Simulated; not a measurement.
# Tl4V2O7, PBE +U: a self-consistent calculation at fixed positions

Program: an electronic-structure code (development build), plane waves with its own PAW datasets. The cell matches entry 1546430 of the Crystallography Open Database, at 1.011 times its volume per atom.

## Input

Lengths are in Å, energies in eV and positions fractional. Keys for the starting density, mixing and convergence are left out.

```yaml
crystal:
  lattice:
    - [2.979957, 5.161435, 0.0]
    - [-2.979957, 5.161435, 0.0]
    - [0.0, 0.0, 7.75969]
  atoms:
    - { symbol: Tl, position: [0.33333, 0.33334, 0.5837] }
    - { symbol: Tl, position: [0.66667, 0.66666, 0.4163] }
    - { symbol: Tl, position: [0.33333, 0.33334, 0.0826] }
    - { symbol: Tl, position: [0.66667, 0.66666, 0.9174] }
    - { symbol: V, position: [0.0, 0.0, 0.2677] }
    - { symbol: V, position: [0.0, 0.0, 0.7323] }
    - { symbol: O, position: [0.0, 0.0, 0.5] }
    - { symbol: O, position: [0.1568, 0.6864, 0.7991] }
    - { symbol: O, position: [0.1568, 0.1568, 0.7991] }
    - { symbol: O, position: [0.6864, 0.1568, 0.7991] }
    - { symbol: O, position: [0.8432, 0.3136, 0.2009] }
    - { symbol: O, position: [0.3136, 0.8432, 0.2009] }
    - { symbol: O, position: [0.8432, 0.8432, 0.2009] }
kpoints:
  mp_grid: { grid: [4, 4, 3], shift: [0.0, 0.0, 0.5] }
magnetization:
  spin_polarized: false
scf:
  occupations: { method: fermi_dirac }
  lower_state_search: "off"
hamiltonian:
  pseudopotentials: { kind: paw }
  xc: pbe
  hubbard:
    projectors: all-electron-ortho-atomic
    sites: [{ species: V, l: d, u_eff: 1.75 }]
basis:
  ecutwfc: 420
```

## Result

- Free energy: -55574.7107 eV per cell, -4274.9777 eV per atom (its zero depends on the PAW datasets)
- Energy extrapolated to zero smearing: -55574.7107 eV per cell
- Valence electrons: 120
- k-points at the start of the run: 9
- Spin: not polarised

Electrons near each atom are the smooth valence density's integral over a sphere (radii in Å: Tl 1.40, V 1.40, O 0.95). The spheres may overlap, only waves up to 11 Å⁻¹ are summed, and the values aren't ionic charges.

| Atom | Electrons |
|---|---|
| Tl 1 | 11.18 |
| Tl 2 | 11.18 |
| Tl 3 | 11.11 |
| Tl 4 | 11.11 |
| V 5 | 14.66 |
| V 6 | 14.66 |
| O 7 | 5.75 |
| O 8 | 5.67 |
| O 9 | 5.67 |
| O 10 | 5.67 |
| O 11 | 5.67 |
| O 12 | 5.67 |
| O 13 | 5.67 |

Eigenvalues of the Hubbard occupation matrices (for one spin):

- V 5 3d: 0.30 0.30 0.32 0.37 0.37
- V 6 3d: 0.30 0.30 0.32 0.37 0.37

Long-wave Fourier components of the smooth valence density, as its integral over the cell times exp(-iG·r), in electrons:

| h k l | d, Å | Re | Im |
|---|---|---|---|
| 0 0 1 | 7.760 | 2.27 | 0.00 |
| 0 1 0 | 5.161 | 14.5 | 0.00 |
| 1 0 0 | 5.161 | 14.5 | 0.00 |
| 1 1 0 | 5.161 | 14.5 | 0.00 |
| 0 1 1 | 4.298 | 2.32 | 0.00 |
| 0 1 -1 | 4.298 | -12.7 | 0.00 |
| 1 0 1 | 4.298 | 2.32 | 0.00 |
| 1 0 -1 | 4.298 | -12.7 | 0.00 |
| 1 1 1 | 4.298 | -12.7 | 0.00 |
| 1 1 -1 | 4.298 | 2.32 | 0.00 |
| 0 0 2 | 3.880 | -21.0 | 0.00 |
| 0 1 2 | 3.101 | -41.8 | 0.00 |
| 0 1 -2 | 3.101 | -6.87 | 0.00 |
| 1 0 2 | 3.101 | -41.8 | 0.00 |

This state isn't known to be the ground state.
